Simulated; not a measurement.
# Ge4Cu2Fe4, PBE: a self-consistent calculation at fixed positions

Program: an electronic-structure code (development build), plane waves with its own PAW datasets. The cell is strained, with displaced atoms. It was generated, and needn't be a real material.

## Input

Lengths are in Å, energies in eV and positions fractional. Keys for the starting density, mixing and convergence are left out.

```yaml
crystal:
  lattice:
    - [5.053634, 0.076359, 0.020604]
    - [0.060897, 3.910105, -0.008541]
    - [0.028051, -0.01458, 6.803119]
  atoms:
    - { symbol: Ge, position: [0.250758, 0.492364, 0.825841] }
    - { symbol: Ge, position: [0.717682, 0.448332, 0.197775] }
    - { symbol: Cu, position: [0.010097, 0.99628, 0.016223] }
    - { symbol: Cu, position: [0.480665, 0.013678, 0.004133] }
    - { symbol: Fe, position: [0.250073, 0.495936, 0.166682] }
    - { symbol: Fe, position: [0.740743, 0.493113, 0.83406] }
    - { symbol: Fe, position: [0.009461, 0.50776, 0.484725] }
    - { symbol: Fe, position: [0.505833, 0.493001, 0.523762] }
    - { symbol: Ge, position: [0.266845, 0.028563, 0.383397] }
    - { symbol: Ge, position: [0.736278, 0.980649, 0.605966] }
kpoints:
  mp_grid: { grid: [4, 5, 3], shift: [0.0, 0.5, 0.0] }
magnetization:
  spin_polarized: false
scf:
  occupations: { method: fermi_dirac }
  lower_state_search: "off"
hamiltonian:
  pseudopotentials: { kind: paw }
  xc: pbe
basis:
  ecutwfc: 420
```

## Result

- Free energy: -48351.9818 eV per cell, -4835.1982 eV per atom (its zero depends on the PAW datasets)
- Energy extrapolated to zero smearing: -48351.7985 eV per cell
- Valence electrons: 158
- k-points at the start of the run: 31
- Spin: not polarised

Electrons near each atom are the smooth valence density's integral over a sphere (radii in Å: Ge 1.40, Cu 1.40, Fe 1.40). The spheres may overlap, only waves up to 11 Å⁻¹ are summed, and the values aren't ionic charges.

| Atom | Electrons |
|---|---|
| Ge 1 | 13.25 |
| Ge 2 | 13.18 |
| Cu 3 | 18.77 |
| Cu 4 | 18.89 |
| Fe 5 | 16.22 |
| Fe 6 | 16.03 |
| Fe 7 | 16.11 |
| Fe 8 | 16.30 |
| Ge 9 | 13.26 |
| Ge 10 | 13.24 |

Long-wave Fourier components of the smooth valence density, as its integral over the cell times exp(-iG·r), in electrons:

| h k l | d, Å | Re | Im |
|---|---|---|---|
| 0 0 1 | 6.803 | 11.5 | -2.92 |
| 1 0 0 | 5.052 | -5.52 | -3.75 |
| 1 0 1 | 4.072 | -16.8 | -7.62 |
| 1 0 -1 | 4.040 | 17.6 | -1.90 |
| 0 1 0 | 3.909 | -19.7 | -6.50 |
| 0 0 2 | 3.401 | 31.3 | -2.79 |
| 0 1 -1 | 3.396 | 23.4 | 0.56 |
| 0 1 1 | 3.382 | 14.7 | -5.26 |
| 1 1 0 | 3.138 | 0.71 | 1.84 |
| 1 -1 0 | 3.046 | 1.18 | -5.04 |
| 1 1 1 | 2.851 | -3.25 | -2.56 |
| 1 1 -1 | 2.848 | 13.6 | 0.19 |
| 1 0 2 | 2.832 | 13.7 | 0.30 |
| 1 0 -2 | 2.811 | -10.4 | -7.00 |

This state isn't known to be the ground state.
